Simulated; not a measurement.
# Hf4V8, PBE: a self-consistent calculation at fixed positions

Program: an electronic-structure code (development build), plane waves with its own PAW datasets. The cell matches entry 1537905 of the Crystallography Open Database, at 0.965 times its volume per atom.

## Input

Lengths are in Å, energies in eV and positions fractional. Keys for the starting density, mixing and convergence are left out.

```yaml
crystal:
  lattice:
    - [3.66209369, 7.32418737, 3.66209369]
    - [3.66209369, 0.0, 3.66209369]
    - [-3.66209369, 0.0, 3.66209369]
  atoms:
    - { symbol: Hf, position: [0.0, 0.0, 0.0] }
    - { symbol: Hf, position: [0.5, 0.0, 0.5] }
    - { symbol: Hf, position: [0.25, 0.25, 0.0] }
    - { symbol: Hf, position: [0.75, 0.25, 0.5] }
    - { symbol: V, position: [0.125, 0.625, 0.5] }
    - { symbol: V, position: [0.625, 0.625, 0.0] }
    - { symbol: V, position: [0.375, 0.625, 0.75] }
    - { symbol: V, position: [0.875, 0.625, 0.25] }
    - { symbol: V, position: [0.375, 0.625, 0.25] }
    - { symbol: V, position: [0.875, 0.625, 0.75] }
    - { symbol: V, position: [0.125, 0.125, 0.5] }
    - { symbol: V, position: [0.625, 0.125, 0.0] }
kpoints:
  mp_grid: { grid: [3, 4, 4], shift: [0.5, 0.5, 0.0] }
magnetization:
  spin_polarized: false
scf:
  occupations: { method: fermi_dirac }
hamiltonian:
  pseudopotentials: { kind: paw }
  xc: pbe
basis:
  ecutwfc: 420
```

## Result

- Free energy: -86184.7652 eV per cell, -7182.0638 eV per atom (its zero depends on the PAW datasets)
- Energy extrapolated to zero smearing: -86184.3326 eV per cell
- Valence electrons: 208
- k-points at the start of the run: 18
- Spin: not polarised

Electrons near each atom are the smooth valence density's integral over a sphere (radii in Å: Hf 1.40, V 1.40). The spheres may overlap, only waves up to 11 Å⁻¹ are summed, and the values aren't ionic charges.

| Atom | Electrons |
|---|---|
| Hf 1 | 24.04 |
| Hf 2 | 24.04 |
| Hf 3 | 24.04 |
| Hf 4 | 24.04 |
| V 5 | 12.46 |
| V 6 | 12.46 |
| V 7 | 12.46 |
| V 8 | 12.46 |
| V 9 | 12.46 |
| V 10 | 12.46 |
| V 11 | 12.46 |
| V 12 | 12.46 |

Long-wave Fourier components of the smooth valence density, as its integral over the cell times exp(-iG·r), in electrons:

| h k l | d, Å | Re | Im |
|---|---|---|---|
| 1 0 -1 | 4.229 | 12.8 | -12.8 |
| 2 1 0 | 4.229 | 12.8 | 12.8 |
| 0 1 0 | 4.229 | 12.8 | -12.8 |
| 1 0 1 | 4.229 | 12.8 | -12.8 |
| 0 0 2 | 2.590 | 62.4 | 0.00 |
| 2 2 0 | 2.590 | 62.4 | 0.00 |
| 1 -1 1 | 2.590 | 62.4 | 0.00 |
| 1 -1 -1 | 2.590 | 62.4 | 0.00 |
| 3 1 1 | 2.590 | 62.4 | 0.00 |
| 3 1 -1 | 2.590 | 62.4 | 0.00 |
| 0 1 2 | 2.208 | 44.9 | -44.9 |
| 0 1 -2 | 2.208 | 44.9 | -44.9 |
| 1 2 1 | 2.208 | 44.9 | 44.9 |
| 1 2 -1 | 2.208 | 44.9 | 44.9 |

This state isn't known to be the ground state.
